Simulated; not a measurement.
# Ca4H4Br4, a composed functional: a self-consistent calculation at fixed positions

Program: an electronic-structure code (development build), plane waves with its own PAW datasets. The cell is a known structure type with other elements put in, at an estimated volume, with no exact symmetry. It was generated, and needn't be a real material.

## Input

Lengths are in Å, energies in eV and positions fractional. Keys for the starting density, mixing and convergence are left out.

```yaml
crystal:
  lattice:
    - [7.57262322, -0.01756464, 0.00322055]
    - [-0.00878232, 3.7748813, -0.00226728]
    - [0.00330149, -0.00465046, 7.73972314]
  atoms:
    - { symbol: Ca, position: [0.998614, 0.454641, 0.118857] }
    - { symbol: Ca, position: [0.51583, 0.480545, 0.151019] }
    - { symbol: Ca, position: [0.239667, 0.96285, 0.849767] }
    - { symbol: Ca, position: [0.759985, 0.023478, 0.849207] }
    - { symbol: H, position: [0.00481, 0.006963, 0.004994] }
    - { symbol: H, position: [0.494096, 0.94087, 0.000998] }
    - { symbol: H, position: [0.23823, 0.49456, 0.984183] }
    - { symbol: H, position: [0.721495, 0.533602, 0.009328] }
    - { symbol: Br, position: [0.014336, 0.534433, 0.668145] }
    - { symbol: Br, position: [0.483912, 0.463455, 0.648592] }
    - { symbol: Br, position: [0.266212, 0.008717, 0.361184] }
    - { symbol: Br, position: [0.778787, 0.094019, 0.321429] }
kpoints:
  mp_grid: { grid: [3, 5, 3], shift: [0.0, 0.5, 0.0] }
magnetization:
  spin_polarized: false
scf:
  occupations: { method: fermi_dirac }
  lower_state_search: "off"
hamiltonian:
  pseudopotentials: { kind: paw }
  xc: { exchange: rpw86, correlation: pbe }
basis:
  ecutwfc: 420
```

## Result

- Free energy: -18692.8438 eV per cell, -1557.7370 eV per atom (its zero depends on the PAW datasets)
- Energy extrapolated to zero smearing: -18692.8438 eV per cell
- Valence electrons: 72
- k-points at the start of the run: 23
- Spin: not polarised

Electrons near each atom are the smooth valence density's integral over a sphere (radii in Å: Ca 1.40, H 0.66, Br 1.40). The spheres may overlap, only waves up to 11 Å⁻¹ are summed, and the values aren't ionic charges.

| Atom | Electrons |
|---|---|
| Ca 1 | 8.62 |
| Ca 2 | 8.54 |
| Ca 3 | 8.56 |
| Ca 4 | 8.45 |
| H 5 | 0.76 |
| H 6 | 0.70 |
| H 7 | 0.73 |
| H 8 | 0.74 |
| Br 9 | 6.14 |
| Br 10 | 6.10 |
| Br 11 | 6.08 |
| Br 12 | 6.16 |

Long-wave Fourier components of the smooth valence density, as its integral over the cell times exp(-iG·r), in electrons:

| h k l | d, Å | Re | Im |
|---|---|---|---|
| 0 0 1 | 7.740 | 12.6 | 1.16 |
| 1 0 0 | 7.573 | 1.49 | -0.45 |
| 1 0 1 | 5.415 | 4.57 | 3.82 |
| 1 0 -1 | 5.410 | -0.13 | 0.41 |
| 0 0 2 | 3.870 | -8.91 | -0.44 |
| 2 0 0 | 3.786 | 0.25 | 0.69 |
| 0 1 0 | 3.775 | -0.49 | -4.22 |
| 1 0 2 | 3.447 | 2.16 | -0.62 |
| 1 0 -2 | 3.445 | -0.15 | -2.51 |
| 2 0 1 | 3.402 | 1.67 | -9.70 |
| 2 0 -1 | 3.400 | 0.04 | 5.31 |
| 0 1 -1 | 3.394 | 3.53 | -7.39 |
| 0 1 1 | 3.391 | -4.90 | 7.61 |
| 1 -1 0 | 3.385 | -2.73 | -0.49 |

This state isn't known to be the ground state.
